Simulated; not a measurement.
# Zr6Li2Ni, r2SCAN: a self-consistent calculation at fixed positions

Program: an electronic-structure code (development build), plane waves with its own PAW datasets. The cell is a known structure type with other elements put in, at an estimated volume. It was generated, and needn't be a real material.

## Input

Lengths are in Å, energies in eV and positions fractional. Keys for the starting density, mixing and convergence are left out.

```yaml
crystal:
  lattice:
    - [7.88511427, 0.0, 0.0]
    - [-3.94255663, 6.82871177, 0.0]
    - [0.0, 0.0, 3.34520314]
  atoms:
    - { symbol: Zr, position: [0.2531, 0.0, 0.5] }
    - { symbol: Zr, position: [0.7469, 0.7469, 0.5] }
    - { symbol: Zr, position: [0.0, 0.2531, 0.5] }
    - { symbol: Li, position: [0.3333, 0.6667, 0.5] }
    - { symbol: Li, position: [0.6667, 0.3333, 0.5] }
    - { symbol: Ni, position: [0.0, 0.0, 0.0] }
    - { symbol: Zr, position: [0.6035, 0.0, 0.0] }
    - { symbol: Zr, position: [0.3965, 0.3965, 0.0] }
    - { symbol: Zr, position: [0.0, 0.6035, 0.0] }
  symmetry: { detect: false, time_reversal: true }
kpoints:
  mp_grid: { grid: [3, 3, 5], shift: [0.0, 0.0, 0.5] }
magnetization:
  spin_polarized: true
scf:
  occupations: { method: fermi_dirac }
  lower_state_search: "off"
hamiltonian:
  pseudopotentials: { kind: paw }
  xc: r2scan
basis:
  ecutwfc: 500
```

## Result

- Free energy: -31425.0225 eV per cell, -3491.6692 eV per atom (its zero depends on the PAW datasets)
- Energy extrapolated to zero smearing: -31424.8313 eV per cell
- Valence electrons: 96
- k-points at the start of the run: 23
- Spin: collinear, with every site's spin moment under 0.01 μB

Electrons near each atom are the smooth valence density's integral over a sphere (radii in Å: Zr 1.40, Li 1.40, Ni 1.38). The spheres may overlap, only waves up to 11 Å⁻¹ are summed, and the values aren't ionic charges.

| Atom | Electrons |
|---|---|
| Zr 1 | 10.07 |
| Zr 2 | 10.07 |
| Zr 3 | 10.07 |
| Li 4 | 3.00 |
| Li 5 | 3.00 |
| Ni 6 | 17.99 |
| Zr 7 | 9.93 |
| Zr 8 | 9.92 |
| Zr 9 | 9.93 |

Long-wave Fourier components of the smooth valence density, as its integral over the cell times exp(-iG·r), in electrons:

| h k l | d, Å | Re | Im |
|---|---|---|---|
| 0 1 0 | 6.829 | 18.1 | 0.00 |
| 1 0 0 | 6.829 | 18.1 | 0.00 |
| 1 -1 0 | 6.829 | 18.1 | 0.00 |
| 1 1 0 | 3.943 | 1.41 | 1.03 |
| 1 -2 0 | 3.943 | 1.41 | 1.03 |
| 2 -1 0 | 3.943 | 1.41 | -1.03 |
| 0 2 0 | 3.414 | 16.0 | 0.00 |
| 2 0 0 | 3.414 | 16.0 | 0.00 |
| 2 -2 0 | 3.414 | 16.0 | 0.00 |
| 0 0 1 | 3.345 | 10.2 | 0.00 |
| 0 1 1 | 3.004 | 6.45 | 0.00 |
| 0 1 -1 | 3.004 | 6.45 | 0.00 |
| 1 0 1 | 3.004 | 6.45 | 0.00 |
| 1 0 -1 | 3.004 | 6.45 | 0.00 |

This state isn't known to be the ground state.
